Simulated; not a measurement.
# In4Te4Br4, r2SCAN: a self-consistent calculation at fixed positions

Program: an electronic-structure code (development build), plane waves with its own PAW datasets. The cell is a crystal's, with a point defect. It was generated, and needn't be a real material. It carries a charge of +1 e.

## Input

Lengths are in Å, energies in eV and positions fractional. Keys for the starting density, mixing and convergence are left out.

```yaml
crystal:
  lattice:
    - [7.610427, 0.091572, 0.151114]
    - [0.094401, 7.350775, 0.040647]
    - [3.758853, 0.083059, 7.443723]
  atoms:
    - { symbol: In, position: [0.7611, 0.140407, 0.448154] }
    - { symbol: Te, position: [0.718201, 0.63775, 0.066427] }
    - { symbol: Te, position: [0.22228, 0.864628, 0.561313] }
    - { symbol: Te, position: [0.277451, 0.381143, 0.948129] }
    - { symbol: In, position: [0.864904, 0.300615, 0.123599] }
    - { symbol: In, position: [0.629212, 0.800568, 0.378143] }
    - { symbol: Te, position: [0.142343, 0.704034, 0.872519] }
    - { symbol: In, position: [0.361613, 0.193847, 0.600877] }
    - { symbol: Br, position: [0.77022, 0.107474, 0.908164] }
    - { symbol: Br, position: [0.732287, 0.604082, 0.579549] }
    - { symbol: Br, position: [0.240179, 0.899167, 0.076381] }
    - { symbol: Br, position: [0.279485, 0.394754, 0.410579] }
kpoints:
  mp_grid: { grid: [3, 3, 3], shift: [0.5, 0.0, 0.5] }
magnetization:
  spin_polarized: false
scf:
  occupations: { method: cold, width: 0.0231 }
  lower_state_search: "off"
hamiltonian:
  pseudopotentials: { kind: paw }
  xc: r2scan
total_charge: 1
basis:
  ecutwfc: 500
```

## Result

- Free energy: -61605.7557 eV per cell, -5133.8130 eV per atom (its zero depends on the PAW datasets)
- Energy extrapolated to zero smearing: -61605.7558 eV per cell
- Valence electrons: 143
- k-points at the start of the run: 14
- Spin: not polarised

Electrons near each atom are the smooth valence density's integral over a sphere (radii in Å: In 1.40, Te 1.40, Br 1.40). The spheres may overlap, only waves up to 11 Å⁻¹ are summed, and the values aren't ionic charges.

| Atom | Electrons |
|---|---|
| In 1 | 11.37 |
| Te 2 | 14.08 |
| Te 3 | 14.16 |
| Te 4 | 14.04 |
| In 5 | 11.44 |
| In 6 | 11.48 |
| Te 7 | 14.02 |
| In 8 | 11.51 |
| Br 9 | 6.01 |
| Br 10 | 6.03 |
| Br 11 | 6.00 |
| Br 12 | 6.10 |

Long-wave Fourier components of the smooth valence density, as the integral over the cell of the density times exp(-iG·r), in electrons:

| h k l | d, Å | Re | Im |
|---|---|---|---|
| 0 0 1 | 7.367 | 3.03 | 1.60 |
| 0 1 0 | 7.349 | -3.10 | 5.59 |
| 1 0 1 | 6.798 | 49.2 | 4.18 |
| 1 0 0 | 6.724 | -1.56 | -5.28 |
| 0 1 1 | 5.230 | -29.3 | 2.90 |
| 0 1 -1 | 5.177 | -24.1 | -0.17 |
| 1 1 1 | 5.059 | -19.5 | 7.35 |
| 1 1 0 | 5.004 | -0.24 | 0.49 |
| 1 -1 1 | 4.925 | 18.9 | 0.31 |
| 1 -1 0 | 4.919 | -3.42 | -2.25 |
| 1 0 2 | 4.152 | 0.43 | -4.27 |
| 1 0 -1 | 4.102 | -12.8 | -2.12 |
| 2 0 1 | 3.805 | -0.46 | -1.71 |
| 0 0 2 | 3.684 | 41.2 | -0.73 |

This state isn't known to be the ground state.
